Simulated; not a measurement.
# Ni4Si2, a composed functional +U: a self-consistent calculation at fixed positions

Program: an electronic-structure code (development build), plane waves with its own PAW datasets. The cell is a known structure type with other elements put in, then strained and with its atoms displaced. It was generated, and needn't be a real material.

## Input

Lengths are in Å, energies in eV and positions fractional. Keys for the starting density, mixing and convergence are left out.

```yaml
crystal:
  lattice:
    - [-0.026737, 3.367371, 3.425421]
    - [3.383023, -0.11284, 3.511524]
    - [3.178314, 3.248765, 0.091869]
  atoms:
    - { symbol: Ni, position: [0.652705, 0.623551, 0.596366] }
    - { symbol: Ni, position: [0.127625, 0.615723, 0.657097] }
    - { symbol: Ni, position: [0.573396, 0.663581, 0.159037] }
    - { symbol: Ni, position: [0.641583, 0.146802, 0.590892] }
    - { symbol: Si, position: [0.034197, 0.98788, 0.013976] }
    - { symbol: Si, position: [0.279745, 0.238367, 0.241436] }
kpoints:
  mp_grid: { grid: [5, 5, 5], shift: [0.0, 0.0, 0.0] }
magnetization:
  spin_polarized: false
scf:
  occupations: { method: fermi_dirac }
  lower_state_search: "off"
hamiltonian:
  pseudopotentials: { kind: paw }
  xc:
    exchange: { pbe: { weight: 1.0, kappa: 1.195, mu: 0.1294 } }
    correlation: lyp
  hubbard:
    projectors: all-electron-ortho-atomic
    sites: [{ species: Ni, l: d, u_eff: 1.56 }]
basis:
  ecutwfc: 420
```

## Result

- Free energy: -24456.0962 eV per cell, -4076.0160 eV per atom (its zero depends on the PAW datasets)
- Energy extrapolated to zero smearing: -24456.0217 eV per cell
- Valence electrons: 80
- k-points at the start of the run: 63
- Spin: not polarised

Electrons near each atom are the smooth valence density's integral over a sphere (radii in Å: Ni 1.38, Si 1.40). The spheres may overlap, only waves up to 11 Å⁻¹ are summed, and the values aren't ionic charges.

| Atom | Electrons |
|---|---|
| Ni 1 | 18.04 |
| Ni 2 | 17.99 |
| Ni 3 | 18.22 |
| Ni 4 | 17.94 |
| Si 5 | 3.13 |
| Si 6 | 3.14 |

Eigenvalues of the Hubbard occupation matrices (for one spin):

- Ni 1 3d: 0.85 0.86 0.91 0.91 0.93
- Ni 2 3d: 0.86 0.86 0.90 0.91 0.93
- Ni 3 3d: 0.85 0.86 0.90 0.92 0.93
- Ni 4 3d: 0.86 0.87 0.89 0.91 0.92

Long-wave Fourier components of the smooth valence density, as its integral over the cell times exp(-iG·r), in electrons:

| h k l | d, Å | Re | Im |
|---|---|---|---|
| 0 1 0 | 4.035 | -19.0 | 20.0 |
| 1 0 0 | 3.900 | -19.8 | 17.8 |
| 1 1 1 | 3.854 | -22.8 | -16.2 |
| 0 0 1 | 3.716 | -23.2 | 14.6 |
| 1 1 0 | 3.419 | 1.66 | -0.23 |
| 1 0 1 | 3.358 | 3.15 | -0.57 |
| 0 1 1 | 3.285 | 5.83 | -1.29 |
| 1 -1 0 | 2.434 | -1.29 | 4.60 |
| 1 2 1 | 2.434 | 0.08 | -4.06 |
| 2 1 1 | 2.401 | 0.71 | 4.50 |
| 0 1 -1 | 2.390 | 0.89 | 5.60 |
| 1 0 -1 | 2.308 | 1.08 | -16.0 |
| 1 1 2 | 2.271 | 0.39 | -0.33 |
| 1 2 0 | 2.094 | 20.8 | 8.74 |

This state isn't known to be the ground state.
